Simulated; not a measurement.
# Ga4O8H4, PBE: a self-consistent calculation at fixed positions

Program: an electronic-structure code (development build), plane waves with its own PAW datasets. The cell is disordered. It was generated, and needn't be a real material. It carries a charge of -2 e.

## Input

Lengths are in Å, energies in eV and positions fractional. Keys for the starting density, mixing and convergence are left out.

```yaml
crystal:
  lattice:
    - [6.25735, 0.818601, 0.781047]
    - [0.781733, 5.061606, 0.124751]
    - [-0.262314, 0.918388, 4.333255]
  atoms:
    - { symbol: Ga, position: [0.438326, 0.736119, 0.236358] }
    - { symbol: Ga, position: [0.132627, 0.164308, 0.404221] }
    - { symbol: Ga, position: [0.771854, 0.121287, 0.166595] }
    - { symbol: Ga, position: [0.526658, 0.980798, 0.664961] }
    - { symbol: O, position: [0.309706, 0.422145, 0.586581] }
    - { symbol: O, position: [0.123677, 0.592813, 0.033692] }
    - { symbol: O, position: [0.117365, 0.969698, 0.960757] }
    - { symbol: O, position: [0.717725, 0.515557, 0.703627] }
    - { symbol: O, position: [0.790654, 0.714076, 0.999632] }
    - { symbol: O, position: [0.877693, 0.989731, 0.70717] }
    - { symbol: O, position: [0.980639, 0.619345, 0.666185] }
    - { symbol: O, position: [0.43997, 0.426948, 0.940959] }
    - { symbol: H, position: [0.139389, 0.664947, 0.365714] }
    - { symbol: H, position: [0.088069, 0.336211, 0.907085] }
    - { symbol: H, position: [0.935187, 0.258744, 0.778973] }
    - { symbol: H, position: [0.866592, 0.488097, 0.306787] }
kpoints:
  mp_grid: { grid: [3, 4, 4], shift: [0.5, 0.5, 0.5] }
magnetization:
  spin_polarized: false
scf:
  occupations: { method: fermi_dirac, width: 0.0215 }
  lower_state_search: "off"
hamiltonian:
  pseudopotentials: { kind: paw }
  xc: pbe
total_charge: -2
basis:
  ecutwfc: 420
```

## Result

- Free energy: -19684.1061 eV per cell, -1230.2566 eV per atom (its zero depends on the PAW datasets)
- Energy extrapolated to zero smearing: -19684.1023 eV per cell
- Valence electrons: 106
- k-points at the start of the run: 24
- Spin: not polarised

Electrons near each atom are the smooth valence density's integral over a sphere (radii in Å: Ga 1.40, O 0.95, H 0.66). The spheres may overlap, only waves up to 11 Å⁻¹ are summed, and the values aren't ionic charges.

| Atom | Electrons |
|---|---|
| Ga 1 | 12.09 |
| Ga 2 | 12.16 |
| Ga 3 | 12.06 |
| Ga 4 | 12.14 |
| O 5 | 5.56 |
| O 6 | 5.50 |
| O 7 | 5.54 |
| O 8 | 5.49 |
| O 9 | 5.53 |
| O 10 | 5.59 |
| O 11 | 5.49 |
| O 12 | 5.45 |
| H 13 | 0.53 |
| H 14 | 0.53 |
| H 15 | 0.56 |
| H 16 | 0.53 |

Long-wave Fourier components of the smooth valence density, as the integral over the cell of the density times exp(-iG·r), in electrons:

| h k l | d, Å | Re | Im |
|---|---|---|---|
| 1 0 0 | 6.101 | 0.44 | 0.84 |
| 0 1 0 | 4.815 | 8.08 | 3.06 |
| 1 1 0 | 4.397 | -0.25 | -0.32 |
| 0 0 1 | 4.327 | 2.16 | 2.29 |
| 0 1 1 | 3.603 | -6.32 | 5.28 |
| 1 0 1 | 3.579 | -4.11 | 7.54 |
| 1 0 -1 | 3.483 | 7.67 | 7.32 |
| 1 1 1 | 3.462 | 1.91 | -5.52 |
| 1 -1 0 | 3.366 | 2.88 | 14.8 |
| 2 0 0 | 3.051 | 2.90 | -0.14 |
| 2 1 0 | 2.961 | -4.94 | 5.01 |
| 0 1 -1 | 2.935 | -2.26 | 11.8 |
| 1 -1 -1 | 2.836 | -17.4 | -4.92 |
| 1 1 -1 | 2.808 | 22.6 | 22.3 |

This state isn't known to be the ground state.
